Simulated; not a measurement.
# Ba2Mo2O8, RPBE: a self-consistent calculation at fixed positions

Program: an electronic-structure code (development build), plane waves with its own PAW datasets. The cell matches entry 2300459 of the Crystallography Open Database, at 1.048 times its volume per atom.

## Input

Lengths are in Å, energies in eV and positions fractional. Keys for the starting density, mixing and convergence are left out.

```yaml
crystal:
  lattice:
    - [0.0, 5.671969, 0.0]
    - [5.671969, 0.0, 0.0]
    - [2.835984, 2.835984, -6.514707]
  atoms:
    - { symbol: Ba, position: [0.875, 0.625, 0.75] }
    - { symbol: Ba, position: [0.125, 0.375, 0.25] }
    - { symbol: Mo, position: [0.375, 0.125, 0.75] }
    - { symbol: Mo, position: [0.625, 0.875, 0.25] }
    - { symbol: O, position: [0.18532, 0.27827, 0.90008] }
    - { symbol: O, position: [0.77827, 0.9146, 0.40008] }
    - { symbol: O, position: [0.4146, 0.82165, 0.90008] }
    - { symbol: O, position: [0.32165, 0.68532, 0.40008] }
    - { symbol: O, position: [0.81468, 0.72173, 0.09992] }
    - { symbol: O, position: [0.22173, 0.0854, 0.59992] }
    - { symbol: O, position: [0.5854, 0.17835, 0.09992] }
    - { symbol: O, position: [0.67835, 0.31468, 0.59992] }
kpoints:
  mp_grid: { grid: [4, 4, 3], shift: [0.5, 0.5, 0.0] }
magnetization:
  spin_polarized: false
scf:
  occupations: { method: gaussian, width: 0.1131 }
  lower_state_search: "off"
hamiltonian:
  pseudopotentials: { kind: paw }
  xc: rpbe
basis:
  ecutwfc: 420
```

## Result

- Free energy: -26409.4131 eV per cell, -2200.7844 eV per atom (its zero depends on the PAW datasets)
- Energy extrapolated to zero smearing: -26409.4131 eV per cell
- Valence electrons: 96
- k-points at the start of the run: 24
- Spin: not polarised

Electrons near each atom are the smooth valence density's integral over a sphere (radii in Å: Ba 1.40, Mo 1.40, O 0.95). The spheres may overlap, only waves up to 11 Å⁻¹ are summed, and the values aren't ionic charges.

| Atom | Electrons |
|---|---|
| Ba 1 | 7.34 |
| Ba 2 | 7.34 |
| Mo 3 | 14.71 |
| Mo 4 | 14.71 |
| O 5 | 5.77 |
| O 6 | 5.77 |
| O 7 | 5.77 |
| O 8 | 5.77 |
| O 9 | 5.77 |
| O 10 | 5.77 |
| O 11 | 5.77 |
| O 12 | 5.77 |

Long-wave Fourier components of the smooth valence density, as its integral over the cell times exp(-iG·r), in electrons:

| h k l | d, Å | Re | Im |
|---|---|---|---|
| 0 1 1 | 5.201 | 14.1 | 0.00 |
| 1 0 1 | 5.201 | 14.1 | 0.00 |
| 0 1 0 | 5.201 | 14.1 | 0.00 |
| 1 0 0 | 5.201 | -14.1 | 0.00 |
| 0 1 2 | 3.448 | -16.2 | 0.00 |
| 0 1 -1 | 3.448 | -16.2 | 0.00 |
| 1 0 2 | 3.448 | 16.2 | 0.00 |
| 1 0 -1 | 3.448 | -16.2 | 0.00 |
| 1 1 2 | 3.415 | 27.7 | 0.00 |
| 1 1 0 | 3.415 | -27.7 | 0.00 |
| 1 -1 1 | 3.415 | 27.7 | 0.00 |
| 1 -1 -1 | 3.415 | -27.7 | 0.00 |
| 0 0 2 | 3.257 | -12.4 | 0.00 |
| 0 2 1 | 2.836 | 5.95 | 0.00 |

This state isn't known to be the ground state.
